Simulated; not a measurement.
# V2O3, PBE with spin-orbit coupling: a self-consistent calculation at fixed positions

Program: an electronic-structure code (development build), plane waves with its own PAW datasets. The cell is a known structure type with other elements put in, then strained and with its atoms displaced. It was generated, and needn't be a real material.

## Input

Lengths are in Å, energies in eV and positions fractional. Keys for the starting density, mixing and convergence are left out.

```yaml
crystal:
  lattice:
    - [3.435592, -0.098747, 0.011739]
    - [-0.098747, 3.357845, 0.106556]
    - [0.011739, 0.106556, 3.601808]
  atoms:
    - { symbol: V, position: [0.496259, 0.494485, 0.514688], spin: 2, spin_axis: [0.99958, -0.02873, 0.00342] }
    - { symbol: V, position: [0.015913, 0.024543, 0.988806], spin: 2, spin_axis: [0.99958, -0.02873, 0.00342] }
    - { symbol: O, position: [0.493364, 0.504557, 0.017027] }
    - { symbol: O, position: [0.996629, 0.482871, 0.50763] }
    - { symbol: O, position: [0.50725, 0.001033, 0.488431] }
kpoints:
  mp_grid: { grid: [5, 5, 5], shift: [0.0, 0.5, 0.5] }
magnetization:
  noncollinear: true
  spin_orbit: true
scf:
  occupations: { method: cold, width: 0.0218 }
hamiltonian:
  pseudopotentials: { kind: paw_fr }
  xc: pbe
basis:
  ecutwfc: 420
```

## Result

- Free energy: -7525.3534 eV per cell, -1505.0707 eV per atom (its zero depends on the PAW datasets)
- Energy extrapolated to zero smearing: -7525.3534 eV per cell
- Valence electrons: 44
- k-points at the start of the run: 125
- Spin: spinor wavefunctions
- Total spin moment of the cell: about (0.6, 2.2, 1.5) μB

Electrons near each atom are the smooth valence density's integral over a sphere (radii in Å: V 1.40, O 0.95). The spheres may overlap, only waves up to 11 Å⁻¹ are summed, and the values aren't ionic charges. The spin moments are the program's own, under a smooth weight round each atom that overlaps its neighbours', so an atom can show some of a neighbour's spin and they needn't add up to the total.

| Atom | Electrons | Spin moment (x, y, z), μB |
|---|---|---|
| V 1 | 16.47 | 0.00, -0.01, -0.01 |
| V 2 | 11.93 | 0.49, 1.90, 1.27 |
| O 3 | 5.89 | 0.03, 0.10, 0.07 |
| O 4 | 5.99 | 0.02, 0.07, 0.04 |
| O 5 | 6.04 | 0.02, 0.08, 0.05 |

Long-wave Fourier components of the smooth valence density, as its integral over the cell times exp(-iG·r), in electrons:

| h k l | d, Å | Re | Im |
|---|---|---|---|
| 0 0 1 | 3.596 | -4.89 | 0.89 |
| 1 0 0 | 3.431 | -4.81 | -1.02 |
| 0 1 0 | 3.349 | -4.78 | -2.12 |
| 0 1 1 | 2.530 | 10.7 | -0.54 |
| 1 0 1 | 2.494 | 10.5 | -0.24 |
| 1 0 -1 | 2.471 | 10.3 | -1.72 |
| 1 -1 0 | 2.470 | 10.4 | 1.08 |
| 0 1 -1 | 2.379 | 9.81 | -0.12 |
| 1 1 0 | 2.329 | 9.64 | -1.58 |
| 1 -1 -1 | 2.074 | 9.73 | -0.49 |
| 1 1 1 | 2.001 | 9.23 | -0.86 |
| 1 -1 1 | 2.000 | 9.31 | 0.89 |
| 1 1 -1 | 1.913 | 8.50 | -2.09 |
| 0 0 2 | 1.798 | 17.8 | -0.62 |

This state isn't known to be the ground state.
